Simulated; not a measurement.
# Te4Pd4, PBE: a self-consistent calculation at fixed positions

Program: an electronic-structure code (development build), plane waves with its own PAW datasets. The cell is a crystal's, with a point defect. It was generated, and needn't be a real material.

## Input

Lengths are in Å, energies in eV and positions fractional. Keys for the starting density, mixing and convergence are left out.

```yaml
crystal:
  lattice:
    - [6.436246, 3.584982, 0.176921]
    - [-2.116336, 3.534614, 0.019783]
    - [0.107328, 0.093171, 5.643267]
  atoms:
    - { symbol: Te, position: [0.969714, 0.056619, 0.02588] }
    - { symbol: Pd, position: [0.50763, 0.512305, 0.944761] }
    - { symbol: Pd, position: [0.070806, 0.971678, 0.434679] }
    - { symbol: Pd, position: [0.489981, 0.489685, 0.504209] }
    - { symbol: Te, position: [0.215905, 0.483368, 0.281901] }
    - { symbol: Te, position: [0.643393, 0.98423, 0.247257] }
    - { symbol: Pd, position: [0.322092, 0.993906, 0.757274] }
    - { symbol: Te, position: [0.785097, 0.493135, 0.733964] }
kpoints:
  mp_grid: { grid: [3, 5, 3], shift: [0.0, 0.5, 0.5] }
magnetization:
  spin_polarized: false
scf:
  occupations: { method: fermi_dirac }
  lower_state_search: "off"
hamiltonian:
  pseudopotentials: { kind: paw }
  xc: pbe
basis:
  ecutwfc: 420
```

## Result

- Free energy: -55809.2835 eV per cell, -6976.1604 eV per atom (its zero depends on the PAW datasets)
- Energy extrapolated to zero smearing: -55809.2122 eV per cell
- Valence electrons: 136
- k-points at the start of the run: 23
- Spin: not polarised

Electrons near each atom are the smooth valence density's integral over a sphere (radii in Å: Te 1.40, Pd 1.40). The spheres may overlap, only waves up to 11 Å⁻¹ are summed, and the values aren't ionic charges.

| Atom | Electrons |
|---|---|
| Te 1 | 14.25 |
| Pd 2 | 17.61 |
| Pd 3 | 17.61 |
| Pd 4 | 17.64 |
| Te 5 | 14.39 |
| Te 6 | 14.13 |
| Pd 7 | 17.20 |
| Te 8 | 14.31 |

Long-wave Fourier components of the smooth valence density, as its integral over the cell times exp(-iG·r), in electrons:

| h k l | d, Å | Re | Im |
|---|---|---|---|
| 1 0 0 | 7.357 | -14.1 | -8.44 |
| 0 0 1 | 5.638 | -5.25 | -0.01 |
| 1 0 1 | 4.585 | -3.86 | -0.96 |
| 1 0 -1 | 4.373 | 2.42 | 21.5 |
| 0 1 0 | 4.118 | -0.87 | -1.39 |
| 2 0 0 | 3.679 | 14.5 | -5.95 |
| 1 -1 0 | 3.643 | 30.4 | -4.10 |
| 1 1 0 | 3.546 | 31.1 | -9.86 |
| 0 1 1 | 3.342 | 2.54 | -12.4 |
| 0 1 -1 | 3.308 | 2.65 | 5.32 |
| 2 0 1 | 3.152 | -26.4 | 4.72 |
| 1 -1 1 | 3.080 | 33.5 | 7.51 |
| 1 1 1 | 3.047 | 33.2 | -1.57 |
| 1 -1 -1 | 3.039 | -35.9 | 12.9 |

This state isn't known to be the ground state.
